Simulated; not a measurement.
# Pb4As2O6Cl4, a composed functional: a self-consistent calculation at fixed positions

Program: an electronic-structure code (development build), plane waves with its own PAW datasets. The cell is strained, with displaced atoms. It was generated, and needn't be a real material.

## Input

Lengths are in Å, energies in eV and positions fractional. Keys for the starting density, mixing and convergence are left out.

```yaml
crystal:
  lattice:
    - [6.369014, 0.081468, 0.025484]
    - [0.07022, 5.517678, 0.031871]
    - [-0.074251, 0.052181, 9.382033]
  atoms:
    - { symbol: Pb, position: [0.277615, 0.259639, 0.443196] }
    - { symbol: Pb, position: [0.720836, 0.724077, 0.557331] }
    - { symbol: Pb, position: [0.534532, 0.239325, 0.837114] }
    - { symbol: Pb, position: [0.46237, 0.757002, 0.17137] }
    - { symbol: As, position: [0.778931, 0.244078, 0.315982] }
    - { symbol: As, position: [0.2124, 0.735262, 0.684861] }
    - { symbol: O, position: [0.73428, 0.247922, 0.126612] }
    - { symbol: O, position: [0.25834, 0.74941, 0.876927] }
    - { symbol: O, position: [0.599238, 0.005259, 0.352452] }
    - { symbol: O, position: [0.396481, 0.519174, 0.647549] }
    - { symbol: O, position: [0.388993, 0.99929, 0.644433] }
    - { symbol: O, position: [0.592867, 0.487902, 0.356151] }
    - { symbol: Cl, position: [0.242395, 0.236273, 0.090267] }
    - { symbol: Cl, position: [0.779733, 0.751114, 0.902482] }
    - { symbol: Cl, position: [0.886735, 0.23926, 0.667319] }
    - { symbol: Cl, position: [0.118077, 0.749218, 0.332707] }
kpoints:
  mp_grid: { grid: [3, 3, 2], shift: [0.0, 0.5, 0.5] }
magnetization:
  spin_polarized: false
scf:
  occupations: { method: fermi_dirac }
  lower_state_search: "off"
hamiltonian:
  pseudopotentials: { kind: paw }
  xc: { exchange: { pbe: 0.65, slater: 0.35 }, correlation: vwn5 }
total_charge: -2
basis:
  ecutwfc: 420
```

## Result

- Free energy: -64875.0071 eV per cell, -4054.6879 eV per atom (its zero depends on the PAW datasets)
- Energy extrapolated to zero smearing: -64875.0070 eV per cell
- Valence electrons: 152
- k-points at the start of the run: 9
- Spin: not polarised

Electrons near each atom are the smooth valence density's integral over a sphere (radii in Å: Pb 1.40, As 1.40, O 0.95, Cl 1.28). The spheres may overlap, only waves up to 11 Å⁻¹ are summed, and the values aren't ionic charges.

| Atom | Electrons |
|---|---|
| Pb 1 | 11.88 |
| Pb 2 | 11.86 |
| Pb 3 | 11.83 |
| Pb 4 | 11.88 |
| As 5 | 15.17 |
| As 6 | 15.26 |
| O 7 | 5.63 |
| O 8 | 5.61 |
| O 9 | 5.74 |
| O 10 | 5.82 |
| O 11 | 5.68 |
| O 12 | 5.74 |
| Cl 13 | 6.22 |
| Cl 14 | 6.21 |
| Cl 15 | 6.27 |
| Cl 16 | 6.28 |

Long-wave Fourier components of the smooth valence density, as its integral over the cell times exp(-iG·r), in electrons:

| h k l | d, Å | Re | Im |
|---|---|---|---|
| 0 0 1 | 9.382 | -23.9 | -0.08 |
| 1 0 0 | 6.367 | -30.0 | -1.00 |
| 0 1 0 | 5.516 | -0.90 | -0.02 |
| 1 0 -1 | 5.279 | -18.5 | -1.89 |
| 1 0 1 | 5.258 | 14.6 | 1.99 |
| 0 1 1 | 4.779 | -14.2 | -2.03 |
| 0 1 -1 | 4.732 | 20.7 | 1.36 |
| 0 0 2 | 4.691 | -18.1 | 0.77 |
| 1 1 0 | 4.223 | 16.0 | 1.78 |
| 1 -1 0 | 4.117 | -16.6 | -0.89 |
| 1 1 1 | 3.860 | -7.03 | 0.41 |
| 1 1 -1 | 3.842 | 17.2 | 1.71 |
| 1 -1 -1 | 3.786 | -18.8 | -1.42 |
| 1 0 -2 | 3.784 | 17.0 | 0.31 |

This state isn't known to be the ground state.
